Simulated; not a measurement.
# SrO6GeTe, a composed functional: a self-consistent calculation at fixed positions

Program: an electronic-structure code (development build), plane waves with its own PAW datasets. The cell matches entry 1522217 of the Crystallography Open Database, at 0.979 times its volume per atom.

## Input

Lengths are in Å, energies in eV and positions fractional. Keys for the starting density, mixing and convergence are left out.

```yaml
crystal:
  lattice:
    - [2.51492, 4.355969, 0.0]
    - [-2.51492, 4.355969, 0.0]
    - [0.0, 0.0, 5.365728]
  atoms:
    - { symbol: Sr, position: [0.0, 0.0, 0.0] }
    - { symbol: O, position: [0.38, 0.625, 0.3111] }
    - { symbol: O, position: [0.995, 0.38, 0.3111] }
    - { symbol: O, position: [0.625, 0.995, 0.3111] }
    - { symbol: O, position: [0.995, 0.625, 0.6889] }
    - { symbol: O, position: [0.625, 0.38, 0.6889] }
    - { symbol: O, position: [0.38, 0.995, 0.6889] }
    - { symbol: Ge, position: [0.6667, 0.6666, 0.5] }
    - { symbol: Te, position: [0.3333, 0.3334, 0.5] }
kpoints:
  mp_grid: { grid: [4, 4, 4], shift: [0.0, 0.0, 0.5] }
magnetization:
  spin_polarized: false
scf:
  occupations: { method: fermi_dirac, width: 0.0627 }
  lower_state_search: "off"
hamiltonian:
  pseudopotentials: { kind: paw }
  xc: { exchange: b88, correlation: pbe }
basis:
  ecutwfc: 420
```

## Result

- Free energy: -18275.9537 eV per cell, -2030.6615 eV per atom (its zero depends on the PAW datasets)
- Energy extrapolated to zero smearing: -18275.9537 eV per cell
- Valence electrons: 76
- k-points at the start of the run: 20
- Spin: not polarised

Electrons near each atom are the smooth valence density's integral over a sphere (radii in Å: Sr 1.40, O 0.95, Ge 1.40, Te 1.40). The spheres may overlap, only waves up to 11 Å⁻¹ are summed, and the values aren't ionic charges.

| Atom | Electrons |
|---|---|
| Sr 1 | 8.02 |
| O 2 | 5.85 |
| O 3 | 5.85 |
| O 4 | 5.85 |
| O 5 | 5.85 |
| O 6 | 5.85 |
| O 7 | 5.85 |
| Ge 8 | 14.97 |
| Te 9 | 15.74 |

Long-wave Fourier components of the smooth valence density, as its integral over the cell times exp(-iG·r), in electrons:

| h k l | d, Å | Re | Im |
|---|---|---|---|
| 0 0 1 | 5.366 | -29.9 | 0.00 |
| 0 1 0 | 4.356 | -9.47 | 0.15 |
| 1 1 0 | 4.356 | -9.45 | -0.15 |
| 1 0 0 | 4.356 | -9.45 | 0.15 |
| 0 1 1 | 3.382 | 16.9 | -0.25 |
| 0 1 -1 | 3.382 | 16.9 | -0.25 |
| 1 1 1 | 3.382 | 16.9 | 0.25 |
| 1 1 -1 | 3.382 | 16.9 | 0.25 |
| 1 0 1 | 3.382 | 16.9 | -0.25 |
| 1 0 -1 | 3.382 | 16.9 | -0.25 |
| 0 0 2 | 2.683 | 3.29 | 0.00 |
| 1 2 0 | 2.515 | 8.92 | 0.00 |
| 1 -1 0 | 2.515 | 8.92 | 0.00 |
| 2 1 0 | 2.515 | 8.92 | 0.00 |

This state isn't known to be the ground state.
